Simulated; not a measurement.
# Sn2As4Zn2, PBE: a self-consistent calculation at fixed positions

Program: an electronic-structure code (development build), plane waves with its own PAW datasets. The cell is strained, with displaced atoms. It was generated, and needn't be a real material.

## Input

Lengths are in Å, energies in eV and positions fractional. Keys for the starting density, mixing and convergence are left out.

```yaml
crystal:
  lattice:
    - [-0.076061, 5.975164, 0.015947]
    - [5.936558, -0.076061, -0.026155]
    - [2.956403, 2.933604, -5.988342]
  atoms:
    - { symbol: Sn, position: [0.493461, 0.495651, 0.006043] }
    - { symbol: Sn, position: [0.252133, 0.74852, 0.502591] }
    - { symbol: As, position: [0.372771, 0.358817, 0.746966] }
    - { symbol: As, position: [0.646708, 0.118122, 0.252728] }
    - { symbol: As, position: [0.87308, 0.880161, 0.754985] }
    - { symbol: As, position: [0.116212, 0.623124, 0.243957] }
    - { symbol: Zn, position: [0.003151, 0.998657, 0.000479] }
    - { symbol: Zn, position: [0.754035, 0.252166, 0.498157] }
kpoints:
  mp_grid: { grid: [4, 4, 3], shift: [0.5, 0.0, 0.5] }
magnetization:
  spin_polarized: false
scf:
  occupations: { method: methfessel_paxton, width: 0.0218 }
  lower_state_search: "off"
hamiltonian:
  pseudopotentials: { kind: paw }
  xc: pbe
basis:
  ecutwfc: 420
```

## Result

- Free energy: -38112.4642 eV per cell, -4764.0580 eV per atom (its zero depends on the PAW datasets)
- Energy extrapolated to zero smearing: -38112.4642 eV per cell
- Valence electrons: 112
- k-points at the start of the run: 24
- Spin: not polarised

Electrons near each atom are the smooth valence density's integral over a sphere (radii in Å: Sn 1.40, As 1.40, Zn 1.40). The spheres may overlap, only waves up to 11 Å⁻¹ are summed, and the values aren't ionic charges.

| Atom | Electrons |
|---|---|
| Sn 1 | 12.31 |
| Sn 2 | 12.31 |
| As 3 | 14.13 |
| As 4 | 14.12 |
| As 5 | 14.12 |
| As 6 | 14.14 |
| Zn 7 | 11.30 |
| Zn 8 | 11.27 |

Long-wave Fourier components of the smooth valence density, as its integral over the cell times exp(-iG·r), in electrons:

| h k l | d, Å | Re | Im |
|---|---|---|---|
| 0 0 1 | 5.983 | 0.43 | -0.40 |
| 1 0 0 | 5.356 | 1.09 | 0.12 |
| 0 1 1 | 5.335 | 0.49 | 1.26 |
| 1 0 1 | 5.334 | 1.99 | -1.25 |
| 0 1 0 | 5.299 | 0.45 | -0.25 |
| 1 -1 0 | 4.265 | 0.14 | 1.32 |
| 1 1 1 | 4.158 | -0.02 | -0.41 |
| 1 -1 -1 | 3.489 | 34.3 | -44.0 |
| 1 -1 1 | 3.457 | 38.1 | 42.8 |
| 1 1 2 | 3.418 | 36.9 | -44.0 |
| 1 1 0 | 3.410 | 35.1 | 43.6 |
| 1 0 -1 | 3.325 | -0.83 | 0.49 |
| 0 1 2 | 3.324 | -0.81 | 2.69 |
| 1 0 2 | 3.309 | -3.34 | -1.23 |

This state isn't known to be the ground state.
